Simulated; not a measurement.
# VRb2Cl6, PBE +U: a self-consistent calculation at fixed positions

Program: an electronic-structure code (development build), plane waves with its own PAW datasets. The cell is a known structure type with other elements put in, at an estimated volume. It was generated, and needn't be a real material.

## Input

Lengths are in Å, energies in eV and positions fractional. Keys for the starting density, mixing and convergence are left out.

```yaml
crystal:
  lattice:
    - [0.0, 5.09056807, 5.09056807]
    - [5.09056807, 0.0, 5.09056807]
    - [5.09056807, 5.09056807, 0.0]
  symmetry: { detect: false, time_reversal: true }
  atoms:
    - { symbol: V, position: [0.0, 0.0, 0.0], spin: 1.0 }
    - { symbol: Rb, position: [0.25, 0.25, 0.25] }
    - { symbol: Rb, position: [0.75, 0.75, 0.75] }
    - { symbol: Cl, position: [0.773489313, 0.226510687, 0.226510687] }
    - { symbol: Cl, position: [0.226510687, 0.773489313, 0.773489313] }
    - { symbol: Cl, position: [0.226510687, 0.773489313, 0.226510687] }
    - { symbol: Cl, position: [0.773489313, 0.226510687, 0.773489313] }
    - { symbol: Cl, position: [0.226510687, 0.226510687, 0.773489313] }
    - { symbol: Cl, position: [0.773489313, 0.773489313, 0.226510687] }
kpoints:
  mp_grid: { grid: [3, 3, 3], shift: [0.0, 0.0, 0.0] }
magnetization:
  spin_polarized: true
scf:
  occupations: { method: fermi_dirac }
hamiltonian:
  pseudopotentials: { kind: paw }
  xc: pbe
  hubbard:
    projectors: all-electron-ortho-atomic
    sites: [{ species: V, l: d, u_eff: 5.61 }]
basis:
  ecutwfc: 420
```

## Result

- Free energy: -15933.6611 eV per cell, -1770.4068 eV per atom (its zero depends on the PAW datasets)
- Energy extrapolated to zero smearing: -15933.6610 eV per cell
- Valence electrons: 73
- k-points at the start of the run: 14
- Spin: collinear
- Total spin moment of the cell: about 1.0 μB

Electrons near each atom are the smooth valence density's integral over a sphere (radii in Å: V 1.40, Rb 1.40, Cl 1.28). The spheres may overlap, only waves up to 11 Å⁻¹ are summed, and the values aren't ionic charges. The spin moments are the program's own, from other spheres that don't overlap.

| Atom | Electrons | Spin moment, μB |
|---|---|---|
| V 1 | 12.29 | 1.04 |
| Rb 2 | 7.43 | 0.00 |
| Rb 3 | 7.43 | 0.00 |
| Cl 4 | 6.24 | -0.03 |
| Cl 5 | 6.24 | -0.03 |
| Cl 6 | 6.24 | -0.03 |
| Cl 7 | 6.24 | -0.03 |
| Cl 8 | 6.25 | -0.02 |
| Cl 9 | 6.25 | -0.02 |

Eigenvalues of the Hubbard occupation matrices (spin up; spin down):

- V 1 3d: 0.14 0.15 0.45 0.49 0.99; 0.08 0.11 0.11 0.35 0.37

Long-wave Fourier components of the smooth valence density, as its integral over the cell times exp(-iG·r), in electrons:

| h k l | d, Å | Re | Im |
|---|---|---|---|
| 0 0 1 | 5.878 | 16.3 | 0.00 |
| 0 1 0 | 5.878 | 16.3 | 0.00 |
| 1 0 0 | 5.878 | 16.3 | 0.00 |
| 1 1 1 | 5.878 | 16.3 | 0.00 |
| 0 1 1 | 5.091 | 9.19 | 0.00 |
| 1 0 1 | 5.091 | 9.19 | 0.00 |
| 1 1 0 | 5.091 | 9.09 | 0.00 |
| 1 2 1 | 3.600 | 11.2 | 0.00 |
| 2 1 1 | 3.600 | 11.2 | 0.00 |
| 0 1 -1 | 3.600 | 11.2 | 0.00 |
| 1 0 -1 | 3.600 | 11.2 | 0.00 |
| 1 1 2 | 3.600 | 11.2 | 0.00 |
| 1 -1 0 | 3.600 | 11.3 | 0.00 |
| 0 1 2 | 3.070 | 7.20 | 0.00 |

This state isn't known to be the ground state.
